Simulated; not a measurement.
# Tl2Au6Rb4, r2SCAN: a self-consistent calculation at fixed positions

Program: an electronic-structure code (development build), plane waves with its own PAW datasets. The cell is strained, with displaced atoms. It was generated, and needn't be a real material.

## Input

Lengths are in Å, energies in eV and positions fractional. Keys for the starting density, mixing and convergence are left out.

```yaml
crystal:
  lattice:
    - [5.730922, 0.053996, -0.005452]
    - [0.064317, 6.930856, -0.045295]
    - [-0.008713, -0.060769, 8.918146]
  atoms:
    - { symbol: Tl, position: [0.241226, 0.494319, 0.57161] }
    - { symbol: Tl, position: [0.761419, 0.50919, 0.434423] }
    - { symbol: Au, position: [0.248932, 0.214273, 0.782663] }
    - { symbol: Au, position: [0.236466, 0.783123, 0.789665] }
    - { symbol: Au, position: [0.750221, 0.792714, 0.213502] }
    - { symbol: Au, position: [0.755695, 0.208552, 0.215108] }
    - { symbol: Au, position: [0.993982, 0.992214, 0.99863] }
    - { symbol: Au, position: [0.486626, 0.006148, 0.002042] }
    - { symbol: Rb, position: [0.269825, 0.997897, 0.379109] }
    - { symbol: Rb, position: [0.762489, 0.001967, 0.614367] }
    - { symbol: Rb, position: [0.255222, 0.485067, 0.129195] }
    - { symbol: Rb, position: [0.745626, 0.481302, 0.855452] }
kpoints:
  mp_grid: { grid: [3, 3, 2], shift: [0.5, 0.5, 0.5] }
magnetization:
  spin_polarized: false
scf:
  occupations: { method: fermi_dirac, width: 0.0179 }
  lower_state_search: "off"
hamiltonian:
  pseudopotentials: { kind: paw }
  xc: r2scan
basis:
  ecutwfc: 500
```

## Result

- Free energy: -115013.9916 eV per cell, -9584.4993 eV per atom (its zero depends on the PAW datasets)
- Energy extrapolated to zero smearing: -115013.9916 eV per cell
- Valence electrons: 176
- k-points at the start of the run: 9
- Spin: not polarised

Electrons near each atom are the smooth valence density's integral over a sphere (radii in Å: Tl 1.40, Au 1.40, Rb 1.40). The spheres may overlap, only waves up to 11 Å⁻¹ are summed, and the values aren't ionic charges.

| Atom | Electrons |
|---|---|
| Tl 1 | 11.35 |
| Tl 2 | 11.32 |
| Au 3 | 17.87 |
| Au 4 | 17.86 |
| Au 5 | 17.85 |
| Au 6 | 17.85 |
| Au 7 | 17.86 |
| Au 8 | 17.85 |
| Rb 9 | 7.47 |
| Rb 10 | 7.47 |
| Rb 11 | 7.47 |
| Rb 12 | 7.47 |

Long-wave Fourier components of the smooth valence density, as its integral over the cell times exp(-iG·r), in electrons:

| h k l | d, Å | Re | Im |
|---|---|---|---|
| 0 0 1 | 8.918 | 28.8 | 0.56 |
| 0 1 0 | 6.929 | 28.3 | -1.12 |
| 1 0 0 | 5.730 | 2.80 | -0.69 |
| 0 1 -1 | 5.507 | 35.8 | 2.41 |
| 0 1 1 | 5.437 | 37.1 | -2.68 |
| 1 0 -1 | 4.824 | -52.0 | -3.61 |
| 1 0 1 | 4.817 | 50.6 | 0.40 |
| 0 0 2 | 4.459 | -12.6 | -0.56 |
| 1 1 0 | 4.457 | -1.30 | 2.83 |
| 1 -1 0 | 4.376 | 0.00 | -1.22 |
| 1 1 -1 | 4.003 | -2.56 | -0.55 |
| 1 1 1 | 3.971 | 7.79 | 3.41 |
| 1 -1 1 | 3.939 | 8.63 | -0.98 |
| 1 -1 -1 | 3.917 | -7.73 | -1.91 |

This state isn't known to be the ground state.
